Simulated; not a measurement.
# Bi4I4S4, PBEsol: a self-consistent calculation at fixed positions

Program: an electronic-structure code (development build), plane waves with its own PAW datasets. The cell matches entry 1535800 of the Crystallography Open Database, at 0.990 times its volume per atom.

## Input

Lengths are in Å, energies in eV and positions fractional. Keys for the starting density, mixing and convergence are left out.

```yaml
crystal:
  lattice:
    - [8.430407, 0.0, 0.0]
    - [0.0, 10.114495, 0.0]
    - [0.0, 0.0, 4.125518]
  atoms:
    - { symbol: Bi, position: [0.13, 0.127, 0.25] }
    - { symbol: Bi, position: [0.87, 0.873, 0.75] }
    - { symbol: Bi, position: [0.63, 0.373, 0.25] }
    - { symbol: Bi, position: [0.37, 0.627, 0.75] }
    - { symbol: I, position: [0.48, 0.82, 0.25] }
    - { symbol: I, position: [0.52, 0.18, 0.75] }
    - { symbol: I, position: [0.98, 0.68, 0.25] }
    - { symbol: I, position: [0.02, 0.32, 0.75] }
    - { symbol: S, position: [0.825, 0.04, 0.25] }
    - { symbol: S, position: [0.175, 0.96, 0.75] }
    - { symbol: S, position: [0.325, 0.46, 0.25] }
    - { symbol: S, position: [0.675, 0.54, 0.75] }
kpoints:
  mp_grid: { grid: [2, 2, 4], shift: [0.0, 0.5, 0.5] }
magnetization:
  spin_polarized: false
scf:
  occupations: { method: fermi_dirac, width: 0.1226 }
  lower_state_search: "off"
hamiltonian:
  pseudopotentials: { kind: paw }
  xc: pbesol
basis:
  ecutwfc: 420
```

## Result

- Free energy: -82240.8073 eV per cell, -6853.4006 eV per atom (its zero depends on the PAW datasets)
- Energy extrapolated to zero smearing: -82240.8058 eV per cell
- Valence electrons: 152
- k-points at the start of the run: 4
- Spin: not polarised

Electrons near each atom are the smooth valence density's integral over a sphere (radii in Å: Bi 1.40, I 1.40, S 1.32). The spheres may overlap, only waves up to 11 Å⁻¹ are summed, and the values aren't ionic charges.

| Atom | Electrons |
|---|---|
| Bi 1 | 12.71 |
| Bi 2 | 12.71 |
| Bi 3 | 12.71 |
| Bi 4 | 12.71 |
| I 5 | 15.11 |
| I 6 | 15.11 |
| I 7 | 15.11 |
| I 8 | 15.11 |
| S 9 | 5.24 |
| S 10 | 5.24 |
| S 11 | 5.24 |
| S 12 | 5.24 |

Long-wave Fourier components of the smooth valence density, as its integral over the cell times exp(-iG·r), in electrons:

| h k l | d, Å | Re | Im |
|---|---|---|---|
| 1 1 0 | 6.476 | 7.81 | 0.00 |
| 1 -1 0 | 6.476 | 7.81 | 0.00 |
| 0 2 0 | 5.057 | -20.7 | 0.00 |
| 1 2 0 | 4.337 | -18.6 | 0.00 |
| 1 -2 0 | 4.337 | 18.6 | 0.00 |
| 2 0 0 | 4.215 | 37.5 | 0.00 |
| 2 1 0 | 3.891 | -36.1 | 0.00 |
| 2 -1 0 | 3.891 | 36.1 | 0.00 |
| 0 1 1 | 3.820 | 12.4 | 0.00 |
| 0 1 -1 | 3.820 | -12.4 | 0.00 |
| 1 1 1 | 3.479 | -9.47 | 0.00 |
| 1 1 -1 | 3.479 | 9.47 | 0.00 |
| 1 -1 1 | 3.479 | -9.47 | 0.00 |
| 1 -1 -1 | 3.479 | 9.47 | 0.00 |

This state isn't known to be the ground state.
